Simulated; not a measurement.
# LuF6Sn, a composed functional: a self-consistent calculation at fixed positions

Program: an electronic-structure code (development build), plane waves with its own PAW datasets. The cell is a known structure type with other elements put in, at an estimated volume. It was generated, and needn't be a real material.

## Input

Lengths are in Å, energies in eV and positions fractional. Keys for the starting density, mixing and convergence are left out.

```yaml
crystal:
  lattice:
    - [5.336261, 0.0, 0.0]
    - [-2.66813, 4.621339, 0.0]
    - [-2.66813, 1.540446, 4.706396]
  atoms:
    - { symbol: Lu, position: [0.5, 0.5, 0.5] }
    - { symbol: F, position: [0.421, 0.981, 0.249] }
    - { symbol: F, position: [0.019, 0.191, 0.249] }
    - { symbol: F, position: [0.809, 0.579, 0.249] }
    - { symbol: F, position: [0.579, 0.019, 0.751] }
    - { symbol: F, position: [0.981, 0.809, 0.751] }
    - { symbol: F, position: [0.191, 0.421, 0.751] }
    - { symbol: Sn, position: [0.0, 0.0, 0.0] }
kpoints:
  mp_grid: { grid: [3, 3, 2], shift: [0, 0, 0] }
magnetization:
  spin_polarized: false
scf:
  occupations: { method: fermi_dirac }
hamiltonian:
  pseudopotentials: { kind: paw }
  xc:
    exchange: pbe
    correlation: pbe
    exx: { coeff: 0.244, omega: 0.328 }
basis:
  ecutwfc: 420
```

## Result

The hybrid ran on the mesh above. Its free energy and density were then corrected to a 4×4×4 mesh, by adding the change that a PBE run showed between the two meshes.

- Free energy: -25614.3009 eV per cell, -3201.7876 eV per atom (its zero depends on the PAW datasets)
- Valence electrons: 81
- k-points at the start of the run: 10
- Spin: not polarised

Electrons near each atom are the smooth valence density's integral over a sphere (radii in Å: Lu 1.40, F 0.96, Sn 1.40). The spheres may overlap, only waves up to 11 Å⁻¹ are summed, and the values aren't ionic charges.

| Atom | Electrons |
|---|---|
| Lu 1 | 22.41 |
| F 2 | 6.75 |
| F 3 | 6.75 |
| F 4 | 6.75 |
| F 5 | 6.75 |
| F 6 | 6.75 |
| F 7 | 6.75 |
| Sn 8 | 12.68 |

Long-wave Fourier components of the smooth valence density, as its integral over the cell times exp(-iG·r), in electrons:

| h k l | d, Å | Re | Im |
|---|---|---|---|
| 0 0 1 | 4.706 | -9.73 | 0.00 |
| 0 1 0 | 4.392 | -3.77 | 0.00 |
| 1 0 0 | 4.392 | -3.77 | 0.00 |
| 1 -1 -1 | 4.392 | -3.77 | 0.00 |
| 1 -1 0 | 3.867 | 24.6 | 0.00 |
| 0 1 1 | 3.867 | 24.6 | 0.00 |
| 1 0 -1 | 3.867 | 24.6 | 0.00 |
| 0 1 -1 | 2.805 | 27.7 | 0.00 |
| 1 0 1 | 2.805 | 27.7 | 0.00 |
| 1 -1 -2 | 2.805 | 27.7 | 0.00 |
| 1 1 0 | 2.668 | 9.58 | 0.00 |
| 1 -2 -1 | 2.668 | 9.58 | 0.00 |
| 2 -1 -1 | 2.668 | 9.58 | 0.00 |
| 1 0 -2 | 2.410 | -12.9 | 0.00 |

This state isn't known to be the ground state.
